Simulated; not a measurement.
# CrP, LDA: a self-consistent calculation at fixed positions

Program: an electronic-structure code (development build), plane waves with its own PAW datasets. The cell is a known structure type with other elements put in, at an estimated volume. It was generated, and needn't be a real material.

## Input

Lengths are in Å, energies in eV and positions fractional. Keys for the starting density, mixing and convergence are left out.

```yaml
crystal:
  lattice:
    - [0.0, 2.72680147, 2.72680147]
    - [2.72680147, 0.0, 2.72680147]
    - [2.72680147, 2.72680147, 0.0]
  atoms:
    - { symbol: Cr, position: [0.0, 0.0, 0.0], spin: 3.0 }
    - { symbol: P, position: [0.25, 0.25, 0.25] }
kpoints:
  mp_grid: { grid: [6, 6, 6], shift: [0.0, 0.0, 0.0] }
magnetization:
  spin_polarized: true
scf:
  occupations: { method: fermi_dirac, width: 0.0157 }
hamiltonian:
  pseudopotentials: { kind: paw }
  xc: lda
basis:
  ecutwfc: 420
```

## Result

- Free energy: -4048.3039 eV per cell, -2024.1520 eV per atom (its zero depends on the PAW datasets)
- Energy extrapolated to zero smearing: -4048.3031 eV per cell
- Valence electrons: 19
- k-points at the start of the run: 16
- Spin: collinear
- Total spin moment of the cell: about 2.6 μB

Electrons near each atom are the smooth valence density's integral over a sphere (radii in Å: Cr 1.40, P 1.39). The spheres may overlap, only waves up to 11 Å⁻¹ are summed, and the values aren't ionic charges. The spin moments are the program's own, from other spheres that don't overlap.

| Atom | Electrons | Spin moment, μB |
|---|---|---|
| Cr 1 | 13.35 | 2.43 |
| P 2 | 4.68 | -0.15 |

Long-wave Fourier components of the smooth valence density, as the integral over the cell of the density times exp(-iG·r), in electrons:

| h k l | d, Å | Re | Im |
|---|---|---|---|
| 0 0 1 | 3.149 | 9.61 | -1.98 |
| 0 1 0 | 3.149 | 9.61 | -1.98 |
| 1 0 0 | 3.149 | 9.61 | -1.98 |
| 1 1 1 | 3.149 | 9.61 | 1.98 |
| 0 1 1 | 2.727 | 7.35 | 0.00 |
| 1 0 1 | 2.727 | 7.35 | 0.00 |
| 1 1 0 | 2.727 | 7.35 | 0.00 |
| 0 1 -1 | 1.928 | 6.61 | 0.00 |
| 1 0 -1 | 1.928 | 6.61 | 0.00 |
| 1 1 2 | 1.928 | 6.61 | 0.00 |
| 1 2 1 | 1.928 | 6.61 | 0.00 |
| 1 -1 0 | 1.928 | 6.61 | 0.00 |
| 2 1 1 | 1.928 | 6.61 | 0.00 |
| 0 1 2 | 1.644 | 5.16 | -0.14 |

This state isn't known to be the ground state.
